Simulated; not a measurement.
# K4Au4S3, r2SCAN: a self-consistent calculation at fixed positions

Program: an electronic-structure code (development build), plane waves with its own PAW datasets. The cell is a crystal's, with a point defect. It was generated, and needn't be a real material.

## Input

Lengths are in Å, energies in eV and positions fractional. Keys for the starting density, mixing and convergence are left out.

```yaml
crystal:
  lattice:
    - [-5.095046, 5.172264, -0.018436]
    - [5.095935, -0.022151, 6.40111]
    - [5.015295, 5.092899, 0.046497]
  atoms:
    - { symbol: K, position: [0.496934, 0.974563, 0.777106] }
    - { symbol: K, position: [0.69914, 0.505497, 0.519239] }
    - { symbol: K, position: [0.542157, 0.047354, 0.197655] }
    - { symbol: K, position: [0.233833, 0.440777, 0.526881] }
    - { symbol: Au, position: [0.005594, 0.032234, 0.946394] }
    - { symbol: Au, position: [0.009323, 0.017771, 0.4765] }
    - { symbol: Au, position: [0.48925, 0.495933, 0.024844] }
    - { symbol: Au, position: [0.007916, 0.490957, 0.046168] }
    - { symbol: S, position: [0.483223, 0.261252, 0.393865] }
    - { symbol: S, position: [0.81299, 0.240253, 0.824337] }
    - { symbol: S, position: [0.621092, 0.75266, 0.58521] }
kpoints:
  mp_grid: { grid: [3, 3, 3], shift: [0.0, 0.0, 0.0] }
magnetization:
  spin_polarized: false
scf:
  occupations: { method: fermi_dirac }
  lower_state_search: "off"
hamiltonian:
  pseudopotentials: { kind: paw }
  xc: r2scan
total_charge: 1
basis:
  ecutwfc: 500
```

## Result

- Free energy: -61547.2875 eV per cell, -5595.2080 eV per atom (its zero depends on the PAW datasets)
- Energy extrapolated to zero smearing: -61547.2207 eV per cell
- Valence electrons: 129
- k-points at the start of the run: 14
- Spin: not polarised

Electrons near each atom are the smooth valence density's integral over a sphere (radii in Å: K 1.40, Au 1.40, S 1.32). The spheres may overlap, only waves up to 11 Å⁻¹ are summed, and the values aren't ionic charges.

| Atom | Electrons |
|---|---|
| K 1 | 7.96 |
| K 2 | 8.08 |
| K 3 | 7.94 |
| K 4 | 7.87 |
| Au 5 | 17.61 |
| Au 6 | 17.58 |
| Au 7 | 17.62 |
| Au 8 | 17.55 |
| S 9 | 5.29 |
| S 10 | 5.28 |
| S 11 | 5.25 |

Long-wave Fourier components of the smooth valence density, as its integral over the cell times exp(-iG·r), in electrons:

| h k l | d, Å | Re | Im |
|---|---|---|---|
| 0 1 0 | 6.368 | -0.35 | -15.4 |
| 1 -1 0 | 6.321 | 23.0 | 8.24 |
| 1 0 0 | 6.293 | 10.5 | 5.75 |
| 0 1 1 | 6.267 | -19.2 | 5.99 |
| 0 0 1 | 6.198 | 14.7 | 2.18 |
| 1 0 1 | 5.132 | 0.57 | 1.94 |
| 1 -1 -1 | 5.054 | -5.22 | 2.90 |
| 1 1 1 | 4.007 | 11.8 | 5.82 |
| 1 -1 1 | 3.985 | -18.3 | 7.46 |
| 1 -2 -1 | 3.984 | -4.18 | 2.17 |
| 1 0 -1 | 3.934 | 6.45 | -3.42 |
| 1 -2 0 | 3.673 | 13.2 | 0.76 |
| 0 2 1 | 3.671 | 18.6 | -9.33 |
| 1 1 0 | 3.656 | 15.3 | -2.81 |

This state isn't known to be the ground state.
